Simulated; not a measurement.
# ZrTe4Ag2Rb2, PBE: a self-consistent calculation at fixed positions

Program: an electronic-structure code (development build), plane waves with its own PAW datasets. The cell is a known structure type with other elements put in, at an estimated volume. It was generated, and needn't be a real material.

## Input

Lengths are in Å, energies in eV and positions fractional. Keys for the starting density, mixing and convergence are left out.

```yaml
crystal:
  lattice:
    - [6.379271, 0.0, 0.0]
    - [3.189635, -7.432027, 0.0]
    - [0.0, 0.0, -6.389073]
  atoms:
    - { symbol: Zr, position: [0.0, 0.0, 0.0] }
    - { symbol: Te, position: [0.13618, 0.21242, 0.24098] }
    - { symbol: Te, position: [0.86382, 0.78758, 0.24098] }
    - { symbol: Te, position: [0.3486, 0.78758, 0.75902] }
    - { symbol: Te, position: [0.6514, 0.21242, 0.75902] }
    - { symbol: Ag, position: [0.0, 0.0, 0.5] }
    - { symbol: Ag, position: [0.5, 0.0, 0.0] }
    - { symbol: Rb, position: [0.5, 0.5, 0.2603] }
    - { symbol: Rb, position: [0.0, 0.5, 0.7397] }
kpoints:
  mp_grid: { grid: [3, 3, 3], shift: [0.0, 0.5, 0.0] }
magnetization:
  spin_polarized: false
scf:
  occupations: { method: gaussian, width: 0.0169 }
  lower_state_search: "off"
hamiltonian:
  pseudopotentials: { kind: paw }
  xc: pbe
basis:
  ecutwfc: 420
```

## Result

- Free energy: -53826.2390 eV per cell, -5980.6932 eV per atom (its zero depends on the PAW datasets)
- Energy extrapolated to zero smearing: -53826.2390 eV per cell
- Valence electrons: 132
- k-points at the start of the run: 8
- Spin: not polarised

Electrons near each atom are the smooth valence density's integral over a sphere (radii in Å: Zr 1.40, Te 1.40, Ag 1.40, Rb 1.40). The spheres may overlap, only waves up to 11 Å⁻¹ are summed, and the values aren't ionic charges.

| Atom | Electrons |
|---|---|
| Zr 1 | 10.17 |
| Te 2 | 14.24 |
| Te 3 | 14.24 |
| Te 4 | 14.24 |
| Te 5 | 14.24 |
| Ag 6 | 18.13 |
| Ag 7 | 18.14 |
| Rb 8 | 7.45 |
| Rb 9 | 7.45 |

Long-wave Fourier components of the smooth valence density, as its integral over the cell times exp(-iG·r), in electrons:

| h k l | d, Å | Re | Im |
|---|---|---|---|
| 0 1 0 | 7.432 | 44.1 | 0.00 |
| 0 0 1 | 6.389 | 12.2 | 0.00 |
| 1 0 0 | 5.862 | 11.7 | 0.00 |
| 1 1 0 | 5.862 | 11.7 | 0.00 |
| 0 1 1 | 4.845 | 10.2 | 0.00 |
| 0 1 -1 | 4.845 | 10.2 | 0.00 |
| 1 0 1 | 4.319 | -22.4 | -18.2 |
| 1 0 -1 | 4.319 | -22.4 | 18.2 |
| 1 1 1 | 4.319 | -22.4 | 18.2 |
| 1 1 -1 | 4.319 | -22.4 | -18.2 |
| 1 2 0 | 3.913 | 6.57 | 0.00 |
| 1 -1 0 | 3.913 | 6.57 | 0.00 |
| 0 2 0 | 3.716 | 6.92 | 0.00 |
| 1 2 1 | 3.337 | -20.6 | 46.6 |

This state isn't known to be the ground state.
